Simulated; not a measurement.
# Tl7H4, PBE: a self-consistent calculation at fixed positions

Program: an electronic-structure code (development build), plane waves with its own PAW datasets. The cell is a crystal's, with a point defect. It was generated, and needn't be a real material.

## Input

Lengths are in Å, energies in eV and positions fractional. Keys for the starting density, mixing and convergence are left out.

```yaml
crystal:
  lattice:
    - [5.64943, -0.003661, -0.004316]
    - [-0.006463, 9.978096, 0.003635]
    - [-0.005569, 0.002657, 7.273953]
  atoms:
    - { symbol: Tl, position: [0.265441, 0.699485, 0.069434] }
    - { symbol: Tl, position: [0.714888, 0.312789, 0.964928] }
    - { symbol: Tl, position: [0.747067, 0.24807, 0.545927] }
    - { symbol: Tl, position: [0.34263, 0.463951, 0.655127] }
    - { symbol: Tl, position: [0.299939, 0.039882, 0.168448] }
    - { symbol: Tl, position: [0.807029, 0.572234, 0.342678] }
    - { symbol: Tl, position: [0.692994, 0.915778, 0.834837] }
    - { symbol: H, position: [0.254986, 0.426813, 0.235224] }
    - { symbol: H, position: [0.256992, 0.120149, 0.700308] }
    - { symbol: H, position: [0.770753, 0.584131, 0.791541] }
    - { symbol: H, position: [0.747603, 0.94559, 0.297031] }
kpoints:
  mp_grid: { grid: [3, 2, 3], shift: [0.5, 0.5, 0.5] }
magnetization:
  spin_polarized: false
scf:
  occupations: { method: fermi_dirac }
hamiltonian:
  pseudopotentials: { kind: paw }
  xc: pbe
total_charge: -1
basis:
  ecutwfc: 420
```

## Result

- Free energy: -80161.1620 eV per cell, -7287.3784 eV per atom (its zero depends on the PAW datasets)
- Energy extrapolated to zero smearing: -80161.0383 eV per cell
- Valence electrons: 96
- k-points at the start of the run: 9
- Spin: not polarised

Electrons near each atom are the smooth valence density's integral over a sphere (radii in Å: Tl 1.40, H 0.66). The spheres may overlap, only waves up to 11 Å⁻¹ are summed, and the values aren't ionic charges.

| Atom | Electrons |
|---|---|
| Tl 1 | 11.16 |
| Tl 2 | 11.17 |
| Tl 3 | 11.19 |
| Tl 4 | 11.17 |
| Tl 5 | 11.14 |
| Tl 6 | 11.15 |
| Tl 7 | 11.13 |
| H 8 | 0.51 |
| H 9 | 0.51 |
| H 10 | 0.51 |
| H 11 | 0.52 |

Long-wave Fourier components of the smooth valence density, as its integral over the cell times exp(-iG·r), in electrons:

| h k l | d, Å | Re | Im |
|---|---|---|---|
| 0 1 0 | 9.978 | -8.91 | -6.41 |
| 0 0 1 | 7.274 | 8.95 | 0.66 |
| 0 1 1 | 5.880 | 21.5 | 9.03 |
| 0 1 -1 | 5.876 | 4.40 | 11.6 |
| 1 0 0 | 5.649 | -12.5 | 11.3 |
| 0 2 0 | 4.989 | 5.63 | 0.84 |
| 1 -1 0 | 4.919 | -16.2 | -4.84 |
| 1 1 0 | 4.913 | 10.7 | 1.50 |
| 1 0 -1 | 4.465 | 5.48 | -1.39 |
| 1 0 1 | 4.458 | -14.8 | -16.2 |
| 0 2 1 | 4.116 | -25.9 | 2.52 |
| 0 2 -1 | 4.113 | 14.5 | 7.74 |
| 1 -1 -1 | 4.078 | 12.3 | -6.31 |
| 1 1 -1 | 4.073 | 23.3 | -8.89 |

This state isn't known to be the ground state.
